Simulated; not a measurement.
# Pd2Li2Cl2, PBE with spin-orbit coupling: a self-consistent calculation at fixed positions

Program: an electronic-structure code (development build), plane waves with its own PAW datasets. The cell is a known structure type with other elements put in, at an estimated volume. It was generated, and needn't be a real material.

## Input

Lengths are in Å, energies in eV and positions fractional. Keys for the starting density, mixing and convergence are left out.

```yaml
crystal:
  lattice:
    - [3.694503, 0.0, 0.0]
    - [0.0, 3.694503, 0.0]
    - [0.0, 0.0, 6.265375]
  atoms:
    - { symbol: Pd, position: [0.0, 0.5, 0.17], spin: 1, spin_axis: [0.0, 0.0, 1.0] }
    - { symbol: Pd, position: [0.5, 0.0, 0.83], spin: 1, spin_axis: [0.0, 0.0, 1.0] }
    - { symbol: Li, position: [0.0, 0.0, 0.0] }
    - { symbol: Li, position: [0.5, 0.5, 0.0] }
    - { symbol: Cl, position: [0.0, 0.5, 0.63] }
    - { symbol: Cl, position: [0.5, 0.0, 0.37] }
kpoints:
  mp_grid: { grid: [5, 5, 3], shift: [0.5, 0.5, 0.0] }
magnetization:
  noncollinear: true
  spin_orbit: true
scf:
  occupations: { method: fermi_dirac }
hamiltonian:
  pseudopotentials: { kind: paw_fr }
  xc: pbe
basis:
  ecutwfc: 420
```

## Result

- Free energy: -16516.8767 eV per cell, -2752.8128 eV per atom (its zero depends on the PAW datasets)
- Energy extrapolated to zero smearing: -16516.8638 eV per cell
- Valence electrons: 56
- k-points at the start of the run: 12
- Spin: spinor wavefunctions, with every site's spin moment under 0.01 μB

Electrons near each atom are the smooth valence density's integral over a sphere (radii in Å: Pd 1.40, Li 1.40, Cl 1.28). The spheres may overlap, only waves up to 11 Å⁻¹ are summed, and the values aren't ionic charges.

| Atom | Electrons |
|---|---|
| Pd 1 | 17.31 |
| Pd 2 | 17.31 |
| Li 3 | 4.47 |
| Li 4 | 4.47 |
| Cl 5 | 6.14 |
| Cl 6 | 6.14 |

Long-wave Fourier components of the smooth valence density, as its integral over the cell times exp(-iG·r), in electrons:

| h k l | d, Å | Re | Im |
|---|---|---|---|
| 0 0 1 | 6.265 | 12.6 | 0.00 |
| 0 1 1 | 3.182 | 0.00 | 15.8 |
| 0 1 -1 | 3.182 | 0.00 | -15.8 |
| 1 0 1 | 3.182 | 0.00 | -15.8 |
| 1 0 -1 | 3.182 | 0.00 | 15.8 |
| 0 0 2 | 3.133 | -9.36 | 0.00 |
| 1 1 0 | 2.612 | -22.8 | 0.00 |
| 1 -1 0 | 2.612 | -22.8 | 0.00 |
| 1 1 1 | 2.411 | -2.79 | 0.00 |
| 1 1 -1 | 2.411 | -2.79 | 0.00 |
| 1 -1 1 | 2.411 | -2.79 | 0.00 |
| 1 -1 -1 | 2.411 | -2.79 | 0.00 |
| 0 1 2 | 2.389 | 0.00 | 20.7 |
| 0 1 -2 | 2.389 | 0.00 | -20.7 |

This state isn't known to be the ground state.
